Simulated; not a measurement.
# Rh8La4, a composed functional: a self-consistent calculation at fixed positions

Program: an electronic-structure code (development build), plane waves with its own PAW datasets. The cell is a slab in vacuum. It was generated, and needn't be a real material.

## Input

Lengths are in Å, energies in eV and positions fractional. Keys for the starting density, mixing and convergence are left out.

```yaml
crystal:
  lattice:
    - [5.568386, 0.0, 0.0]
    - [2.894277, -4.763294, 0.0]
    - [0.0, 0.0, 24.44782756]
  atoms:
    - { symbol: Rh, position: [0.879833, 0.89931, 0.46084433] }
    - { symbol: Rh, position: [0.233983, 0.215848, 0.64884965] }
    - { symbol: Rh, position: [0.914427, 0.383741, 0.46551331] }
    - { symbol: Rh, position: [0.220187, 0.73266, 0.65232085] }
    - { symbol: Rh, position: [0.732433, 0.718977, 0.36770834] }
    - { symbol: Rh, position: [0.059592, 0.070343, 0.55574248] }
    - { symbol: Rh, position: [0.41677, 0.914705, 0.45994543] }
    - { symbol: Rh, position: [0.749695, 0.213494, 0.64835506] }
    - { symbol: La, position: [0.047117, 0.062086, 0.34767915] }
    - { symbol: La, position: [0.397199, 0.389522, 0.53049967] }
    - { symbol: La, position: [0.405541, 0.39411, 0.3912254] }
    - { symbol: La, position: [0.724228, 0.720177, 0.58059462] }
kpoints:
  mp_grid: { grid: [4, 4, 1], shift: [0.5, 0.5, 0.0] }
magnetization:
  spin_polarized: false
scf:
  occupations: { method: gaussian, width: 0.0109 }
  lower_state_search: "off"
hamiltonian:
  pseudopotentials: { kind: paw }
  xc: { exchange: r2scan, correlation: pbe }
efield:
  axis: 3
  dipole_correction: true
basis:
  ecutwfc: 500
```

## Result

- Free energy: -76373.7680 eV per cell, -6364.4807 eV per atom (its zero depends on the PAW datasets)
- Energy extrapolated to zero smearing: -76373.7671 eV per cell
- Valence electrons: 180
- k-points at the start of the run: 8
- Spin: not polarised

Electrons near each atom are the smooth valence density's integral over a sphere (radii in Å: Rh 1.40, La 1.40). The spheres may overlap, only waves up to 11 Å⁻¹ are summed, and the values aren't ionic charges.

| Atom | Electrons |
|---|---|
| Rh 1 | 16.26 |
| Rh 2 | 16.07 |
| Rh 3 | 16.25 |
| Rh 4 | 16.03 |
| Rh 5 | 16.14 |
| Rh 6 | 16.20 |
| Rh 7 | 16.28 |
| Rh 8 | 16.08 |
| La 9 | 8.23 |
| La 10 | 8.25 |
| La 11 | 8.28 |
| La 12 | 8.22 |

Long-wave Fourier components of the smooth valence density, as the integral over the cell of the density times exp(-iG·r), in electrons:

| h k l | d, Å | Re | Im |
|---|---|---|---|
| 0 0 1 | 24.448 | -141 | 14.0 |
| 0 0 2 | 12.224 | 53.4 | -11.4 |
| 0 0 3 | 8.149 | 19.0 | -8.60 |
| 0 0 4 | 6.112 | -34.7 | 30.5 |
| 0 0 5 | 4.890 | 3.01 | -36.8 |
| 1 1 0 | 4.856 | 3.76 | -16.8 |
| 0 1 0 | 4.763 | 21.7 | -3.90 |
| 1 1 1 | 4.763 | -4.30 | 33.0 |
| 1 1 -1 | 4.763 | 3.90 | -2.72 |
| 1 0 0 | 4.759 | 19.7 | 1.90 |
| 0 1 1 | 4.675 | -0.98 | 5.19 |
| 0 1 -1 | 4.675 | -35.7 | -1.30 |
| 1 0 1 | 4.671 | 2.54 | -0.49 |
| 1 0 -1 | 4.671 | -35.2 | -7.59 |

This state isn't known to be the ground state.
